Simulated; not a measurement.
# SnSe4Cu2Hg, a composed functional: a self-consistent calculation at fixed positions

Program: an electronic-structure code (development build), plane waves with its own PAW datasets. The cell is a crystal's, with a point defect. It was generated, and needn't be a real material.

## Input

Lengths are in Å, energies in eV and positions fractional. Keys for the starting density, mixing and convergence are left out.

```yaml
crystal:
  lattice:
    - [-0.086632, 5.925037, 0.000349]
    - [5.828773, -0.086632, 0.055256]
    - [2.816001, 2.918854, -5.921345]
  atoms:
    - { symbol: Sn, position: [0.497313, 0.493163, 0.993104] }
    - { symbol: Se, position: [0.632242, 0.629187, 0.25244] }
    - { symbol: Se, position: [0.376288, 0.889571, 0.744085] }
    - { symbol: Se, position: [0.105767, 0.116638, 0.256094] }
    - { symbol: Se, position: [0.87662, 0.389429, 0.736972] }
    - { symbol: Cu, position: [0.720022, 0.250658, 0.515381] }
    - { symbol: Cu, position: [0.244004, 0.743128, 0.496165] }
    - { symbol: Hg, position: [0.991758, 0.996339, 0.997384] }
kpoints:
  mp_grid: { grid: [4, 4, 3], shift: [0.5, 0.5, 0.5] }
magnetization:
  spin_polarized: false
scf:
  occupations: { method: fermi_dirac, width: 0.1148 }
  lower_state_search: "off"
hamiltonian:
  pseudopotentials: { kind: paw }
  xc:
    exchange: { pbe: { weight: 1.0, kappa: 0.855, mu: 0.2216 } }
    correlation: pbe
basis:
  ecutwfc: 420
```

## Result

- Free energy: -54983.7933 eV per cell, -6872.9742 eV per atom (its zero depends on the PAW datasets)
- Energy extrapolated to zero smearing: -54983.7684 eV per cell
- Valence electrons: 136
- k-points at the start of the run: 24
- Spin: not polarised

Electrons near each atom are the smooth valence density's integral over a sphere (radii in Å: Sn 1.40, Se 1.40, Cu 1.40, Hg 1.40). The spheres may overlap, only waves up to 11 Å⁻¹ are summed, and the values aren't ionic charges.

| Atom | Electrons |
|---|---|
| Sn 1 | 12.27 |
| Se 2 | 15.13 |
| Se 3 | 15.12 |
| Se 4 | 15.08 |
| Se 5 | 15.12 |
| Cu 6 | 18.43 |
| Cu 7 | 18.37 |
| Hg 8 | 18.78 |

Long-wave Fourier components of the smooth valence density, as its integral over the cell times exp(-iG·r), in electrons:

| h k l | d, Å | Re | Im |
|---|---|---|---|
| 0 0 1 | 5.948 | -8.34 | 2.01 |
| 1 0 0 | 5.303 | 4.60 | 2.05 |
| 1 0 1 | 5.301 | 7.13 | -1.33 |
| 0 1 0 | 5.271 | 5.58 | 0.67 |
| 0 1 1 | 5.194 | 9.49 | -0.47 |
| 1 -1 0 | 4.216 | -6.95 | -4.36 |
| 1 1 1 | 4.094 | -7.25 | -2.37 |
| 1 -1 1 | 3.461 | 57.0 | -44.5 |
| 1 -1 -1 | 3.418 | 51.0 | 50.4 |
| 1 1 0 | 3.394 | 51.7 | -40.9 |
| 1 1 2 | 3.351 | 52.2 | 50.9 |
| 0 1 -1 | 3.307 | 3.21 | 1.11 |
| 1 0 -1 | 3.296 | 6.80 | 2.40 |
| 1 0 2 | 3.294 | 5.90 | -1.30 |

This state isn't known to be the ground state.
